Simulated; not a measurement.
# Cr2O2Br2, a composed functional: a self-consistent calculation at fixed positions

Program: an electronic-structure code (development build), plane waves with its own PAW datasets. The cell is strained, with displaced atoms. It was generated, and needn't be a real material.

## Input

Lengths are in Å, energies in eV and positions fractional. Keys for the starting density, mixing and convergence are left out.

```yaml
crystal:
  lattice:
    - [3.964424, 0.028974, -0.14491]
    - [0.024242, 3.273408, 0.022477]
    - [-0.313603, 0.058139, 8.27276]
  atoms:
    - { symbol: Cr, position: [0.225752, 0.25809, 0.094474], spin: 3.0 }
    - { symbol: Cr, position: [0.737428, 0.755208, 0.894734], spin: -3.0 }
    - { symbol: O, position: [0.27034, 0.730635, 0.954242] }
    - { symbol: O, position: [0.764888, 0.21367, 0.035805] }
    - { symbol: Br, position: [0.251725, 0.736434, 0.330177] }
    - { symbol: Br, position: [0.771801, 0.226998, 0.688218] }
kpoints:
  mp_grid: { grid: [3, 3, 1], shift: [0, 0, 0] }
magnetization:
  spin_polarized: true
scf:
  occupations: { method: fermi_dirac, width: 0.0138 }
hamiltonian:
  pseudopotentials: { kind: paw }
  xc: { exchange: pbe, correlation: pbe, exx: { coeff: 0.437 } }
basis:
  ecutwfc: 420
```

## Result

The hybrid ran on the mesh above. Its free energy and density were then corrected to a 5×6×2 mesh, by adding the change that a PBE run showed between the two meshes.

- Free energy: -13466.0773 eV per cell, -2244.3462 eV per atom (its zero depends on the PAW datasets)
- Valence electrons: 54
- k-points at the start of the run: 5
- Spin: collinear
- Total spin moment of the cell: about 0.0 μB

Electrons near each atom are the smooth valence density's integral over a sphere (radii in Å: Cr 1.40, O 0.95, Br 1.40). The spheres may overlap, only waves up to 11 Å⁻¹ are summed, and the values aren't ionic charges. The spin moments are the program's own, from other spheres that don't overlap.

| Atom | Electrons | Spin moment, μB |
|---|---|---|
| Cr 1 | 13.61 | 2.41 |
| Cr 2 | 13.77 | -2.44 |
| O 3 | 5.82 | 0.00 |
| O 4 | 5.85 | 0.01 |
| Br 5 | 6.16 | -0.04 |
| Br 6 | 6.28 | 0.02 |

Long-wave Fourier components of the smooth valence density, as its integral over the cell times exp(-iG·r), in electrons:

| h k l | d, Å | Re | Im |
|---|---|---|---|
| 0 0 1 | 8.255 | 26.8 | 1.35 |
| 0 0 2 | 4.128 | 10.2 | 1.74 |
| 1 0 0 | 3.956 | 1.15 | 0.10 |
| 1 0 -1 | 3.676 | 16.8 | 1.34 |
| 1 0 1 | 3.468 | -15.3 | -0.97 |
| 0 1 0 | 3.273 | 0.54 | 0.12 |
| 0 1 1 | 3.058 | -7.54 | 0.03 |
| 0 1 -1 | 3.027 | 8.13 | -1.33 |
| 1 0 -2 | 2.969 | 8.64 | 1.42 |
| 1 0 2 | 2.755 | -8.70 | -3.83 |
| 0 0 3 | 2.752 | 5.40 | -0.78 |
| 0 1 2 | 2.583 | -22.6 | -1.29 |
| 0 1 -2 | 2.546 | 22.6 | -0.53 |
| 1 1 0 | 2.541 | -4.46 | -0.52 |

This state isn't known to be the ground state.
